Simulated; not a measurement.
# Cu2Re2Te6Lu2S, r2SCAN: a self-consistent calculation at fixed positions

Program: an electronic-structure code (development build), plane waves with its own PAW datasets. The cell is a crystal's, with a point defect. It was generated, and needn't be a real material.

## Input

Lengths are in Å, energies in eV and positions fractional. Keys for the starting density, mixing and convergence are left out.

```yaml
crystal:
  lattice:
    - [4.220849, -0.002198, 0.043952]
    - [2.114097, -6.964167, 0.00928]
    - [-0.112721, -0.019488, -10.948765]
  atoms:
    - { symbol: Cu, position: [0.412913, 0.084446, 0.753131] }
    - { symbol: Cu, position: [0.574871, 0.960863, 0.252139] }
    - { symbol: Re, position: [0.758637, 0.464793, 0.723303] }
    - { symbol: Re, position: [0.332461, 0.471903, 0.252729] }
    - { symbol: Te, position: [0.343959, 0.262898, 0.942718] }
    - { symbol: Te, position: [0.644318, 0.726903, 0.446266] }
    - { symbol: Te, position: [0.671603, 0.701553, 0.059865] }
    - { symbol: Te, position: [0.328964, 0.30212, 0.550734] }
    - { symbol: Lu, position: [0.011497, 0.019599, 0.979635] }
    - { symbol: Lu, position: [0.009301, 0.999909, 0.496723] }
    - { symbol: Te, position: [0.090779, 0.80596, 0.743555] }
    - { symbol: Te, position: [0.966674, 0.114853, 0.276637] }
    - { symbol: S, position: [0.735721, 0.44301, 0.143094] }
kpoints:
  mp_grid: { grid: [5, 3, 2], shift: [0.0, 0.5, 0.5] }
magnetization:
  spin_polarized: false
scf:
  occupations: { method: fermi_dirac }
  lower_state_search: "off"
hamiltonian:
  pseudopotentials: { kind: paw }
  xc: r2scan
basis:
  ecutwfc: 500
```

## Result

- Free energy: -107378.2299 eV per cell, -8259.8638 eV per atom (its zero depends on the PAW datasets)
- Energy extrapolated to zero smearing: -107378.0395 eV per cell
- Valence electrons: 220
- k-points at the start of the run: 15
- Spin: not polarised

Electrons near each atom are the smooth valence density's integral over a sphere (radii in Å: Cu 1.40, Re 1.40, Te 1.40, Lu 1.40, S 1.32). The spheres may overlap, only waves up to 11 Å⁻¹ are summed, and the values aren't ionic charges.

| Atom | Electrons |
|---|---|
| Cu 1 | 18.50 |
| Cu 2 | 18.80 |
| Re 3 | 13.04 |
| Re 4 | 13.61 |
| Te 5 | 14.35 |
| Te 6 | 14.18 |
| Te 7 | 14.53 |
| Te 8 | 14.13 |
| Lu 9 | 22.94 |
| Lu 10 | 23.06 |
| Te 11 | 14.13 |
| Te 12 | 14.50 |
| S 13 | 6.22 |

Long-wave Fourier components of the smooth valence density, as its integral over the cell times exp(-iG·r), in electrons:

| h k l | d, Å | Re | Im |
|---|---|---|---|
| 0 0 1 | 10.947 | -2.80 | -2.29 |
| 0 1 0 | 6.963 | 51.2 | -10.5 |
| 0 1 1 | 5.885 | 7.54 | -4.44 |
| 0 1 -1 | 5.866 | -10.6 | -2.92 |
| 0 0 2 | 5.473 | -1.86 | 2.85 |
| 0 1 2 | 4.311 | 14.4 | 21.8 |
| 0 1 -2 | 4.296 | 6.82 | -17.3 |
| 1 1 0 | 4.040 | 0.35 | -5.13 |
| 1 0 0 | 4.038 | 2.55 | -2.98 |
| 1 0 -1 | 3.814 | -22.9 | -6.21 |
| 1 1 -1 | 3.813 | -1.32 | -1.33 |
| 1 1 1 | 3.767 | -4.65 | -5.61 |
| 1 0 1 | 3.763 | 19.0 | 8.89 |
| 0 0 3 | 3.649 | 4.81 | 3.96 |

This state isn't known to be the ground state.
